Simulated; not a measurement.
# BaCl2, ωPBEh: a self-consistent calculation at fixed positions

Program: an electronic-structure code (development build), plane waves with its own PAW datasets. The cell is strained, with displaced atoms. It was generated, and needn't be a real material.

## Input

Lengths are in Å, energies in eV and positions fractional. Keys for the starting density, mixing and convergence are left out.

```yaml
crystal:
  lattice:
    - [-0.089258, 3.400287, 3.494056]
    - [3.841983, -0.187047, 3.591845]
    - [3.78763, 3.443723, -0.132694]
  atoms:
    - { symbol: Ba, position: [0.958059, 0.015878, 0.093106] }
    - { symbol: Cl, position: [0.247507, 0.213805, 0.23312] }
    - { symbol: Cl, position: [0.725498, 0.696665, 0.770913] }
kpoints:
  mp_grid: { grid: [3, 3, 3], shift: [0, 0, 0] }
magnetization:
  spin_polarized: false
scf:
  occupations: { method: fermi_dirac }
hamiltonian:
  pseudopotentials: { kind: paw }
  xc: wpbeh
basis:
  ecutwfc: 420
```

## Result

The hybrid ran on the mesh above. Its free energy and density were then corrected to a 4×4×4 mesh, by adding the change that a PBE run showed between the two meshes.

- Free energy: -8119.0879 eV per cell, -2706.3626 eV per atom (its zero depends on the PAW datasets)
- Valence electrons: 24
- k-points at the start of the run: 14
- Spin: not polarised

Electrons near each atom are the smooth valence density's integral over a sphere (radii in Å: Ba 1.40, Cl 1.28). The spheres may overlap, only waves up to 11 Å⁻¹ are summed, and the values aren't ionic charges.

| Atom | Electrons |
|---|---|
| Ba 1 | 7.41 |
| Cl 2 | 6.34 |
| Cl 3 | 6.27 |

Long-wave Fourier components of the smooth valence density, as the integral over the cell of the density times exp(-iG·r), in electrons:

| h k l | d, Å | Re | Im |
|---|---|---|---|
| 0 1 0 | 4.354 | 5.11 | -0.68 |
| 0 0 1 | 4.269 | 5.86 | -3.05 |
| 1 0 0 | 4.186 | 4.57 | 1.36 |
| 1 1 1 | 4.055 | 4.82 | -2.11 |
| 0 1 1 | 3.857 | -5.30 | -5.73 |
| 1 1 0 | 3.603 | -3.77 | -2.44 |
| 1 0 1 | 3.508 | -4.46 | -2.03 |
| 1 0 -1 | 2.648 | 7.45 | 2.55 |
| 1 -1 0 | 2.648 | 8.19 | -0.21 |
| 1 2 1 | 2.618 | 6.79 | 2.12 |
| 0 1 -1 | 2.599 | 7.56 | 2.80 |
| 1 1 2 | 2.546 | 6.31 | -0.23 |
| 2 1 1 | 2.436 | 6.48 | 1.76 |
| 0 2 1 | 2.324 | 1.25 | -1.32 |

This state isn't known to be the ground state.
